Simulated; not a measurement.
# Mn2Bi2, a composed functional: a self-consistent calculation at fixed positions

Program: an electronic-structure code (development build), plane waves with its own PAW datasets. The cell is a known structure type with other elements put in, at an estimated volume. It was generated, and needn't be a real material.

## Input

Lengths are in Å, energies in eV and positions fractional. Keys for the starting density, mixing and convergence are left out.

```yaml
crystal:
  lattice:
    - [4.06841385, 0.0, 0.0]
    - [0.0, 4.06841385, 0.0]
    - [0.0, 0.0, 5.96268409]
  atoms:
    - { symbol: Mn, position: [0.0, 0.0, 0.0] }
    - { symbol: Mn, position: [0.5, 0.5, 0.0] }
    - { symbol: Bi, position: [0.0, 0.5, 0.26] }
    - { symbol: Bi, position: [0.5, 0.0, 0.74] }
kpoints:
  mp_grid: { grid: [5, 5, 3], shift: [0.0, 0.0, 0.5] }
magnetization:
  spin_polarized: false
scf:
  occupations: { method: gaussian, width: 0.2575 }
  lower_state_search: "off"
hamiltonian:
  pseudopotentials: { kind: paw }
  xc:
    exchange: { pbe: { weight: 1.0, kappa: 0.916, mu: 0.2784 } }
    correlation: pbesol
basis:
  ecutwfc: 420
```

## Result

- Free energy: -32882.6510 eV per cell, -8220.6627 eV per atom (its zero depends on the PAW datasets)
- Energy extrapolated to zero smearing: -32882.4793 eV per cell
- Valence electrons: 60
- k-points at the start of the run: 12
- Spin: not polarised

Electrons near each atom are the smooth valence density's integral over a sphere (radii in Å: Mn 1.40, Bi 1.40). The spheres may overlap, only waves up to 11 Å⁻¹ are summed, and the values aren't ionic charges.

| Atom | Electrons |
|---|---|
| Mn 1 | 14.67 |
| Mn 2 | 14.67 |
| Bi 3 | 13.10 |
| Bi 4 | 13.10 |

Long-wave Fourier components of the smooth valence density, as the integral over the cell of the density times exp(-iG·r), in electrons:

| h k l | d, Å | Re | Im |
|---|---|---|---|
| 0 0 1 | 5.963 | 25.5 | 0.00 |
| 0 1 1 | 3.361 | 0.00 | 17.6 |
| 0 1 -1 | 3.361 | 0.00 | -17.6 |
| 1 0 1 | 3.361 | 0.00 | -17.6 |
| 1 0 -1 | 3.361 | 0.00 | 17.6 |
| 0 0 2 | 2.981 | 5.19 | 0.00 |
| 1 1 0 | 2.877 | 5.16 | 0.00 |
| 1 -1 0 | 2.877 | 5.16 | 0.00 |
| 1 1 1 | 2.591 | 19.7 | 0.00 |
| 1 1 -1 | 2.591 | 19.7 | 0.00 |
| 1 -1 1 | 2.591 | 19.7 | 0.00 |
| 1 -1 -1 | 2.591 | 19.7 | 0.00 |
| 0 1 2 | 2.405 | 0.00 | -1.46 |
| 0 1 -2 | 2.405 | 0.00 | 1.46 |

This state isn't known to be the ground state. Spin polarisation was switched off, and a magnetic state may lie much lower.
